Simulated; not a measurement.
# PdFe, a composed functional: a self-consistent calculation at fixed positions

Program: an electronic-structure code (development build), plane waves with its own PAW datasets. The cell is a known structure type with other elements put in, then strained and with its atoms displaced. It was generated, and needn't be a real material.

## Input

Lengths are in Å, energies in eV and positions fractional. Keys for the starting density, mixing and convergence are left out.

```yaml
crystal:
  lattice:
    - [3.084604, 0.006189, -0.003513]
    - [0.006189, 3.107632, -0.001869]
    - [-0.003513, -0.001869, 3.091639]
  atoms:
    - { symbol: Pd, position: [0.515809, 0.479976, 0.510943] }
    - { symbol: Fe, position: [0.966784, 0.977879, 0.010396] }
kpoints:
  mp_grid: { grid: [6, 6, 6], shift: [0.0, 0.5, 0.5] }
magnetization:
  spin_polarized: false
scf:
  occupations: { method: fermi_dirac }
  lower_state_search: "off"
hamiltonian:
  pseudopotentials: { kind: paw }
  xc:
    exchange: { pbe: { weight: 1.0, kappa: 0.722, mu: 0.2398 } }
    correlation: lda
basis:
  ecutwfc: 420
```

## Result

- Free energy: -11550.9673 eV per cell, -5775.4836 eV per atom (its zero depends on the PAW datasets)
- Energy extrapolated to zero smearing: -11550.8660 eV per cell
- Valence electrons: 34
- k-points at the start of the run: 108
- Spin: not polarised

Electrons near each atom are the smooth valence density's integral over a sphere (radii in Å: Pd 1.40, Fe 1.40). The spheres may overlap, only waves up to 11 Å⁻¹ are summed, and the values aren't ionic charges.

| Atom | Electrons |
|---|---|
| Pd 1 | 17.32 |
| Fe 2 | 15.51 |

Long-wave Fourier components of the smooth valence density, as the integral over the cell of the density times exp(-iG·r), in electrons:

| h k l | d, Å | Re | Im |
|---|---|---|---|
| 0 1 0 | 3.108 | -0.33 | 0.11 |
| 0 0 1 | 3.092 | -0.29 | 0.06 |
| 1 0 0 | 3.085 | -0.48 | 3.61 |
| 1 1 0 | 2.194 | 17.0 | 3.35 |
| 0 1 -1 | 2.193 | 17.2 | 3.49 |
| 0 1 1 | 2.190 | 17.5 | 1.15 |
| 1 0 -1 | 2.186 | 17.2 | 2.22 |
| 1 -1 0 | 2.185 | 17.3 | -1.24 |
| 1 0 1 | 2.181 | 17.3 | -0.10 |
| 1 1 -1 | 1.791 | 0.75 | 2.43 |
| 1 1 1 | 1.787 | 1.07 | 2.34 |
| 1 -1 -1 | 1.785 | 1.37 | 1.96 |
| 1 -1 1 | 1.784 | 1.63 | 1.80 |
| 0 2 0 | 1.554 | 10.5 | 2.88 |

This state isn't known to be the ground state. Spin polarisation was switched off, and a magnetic state may lie much lower.
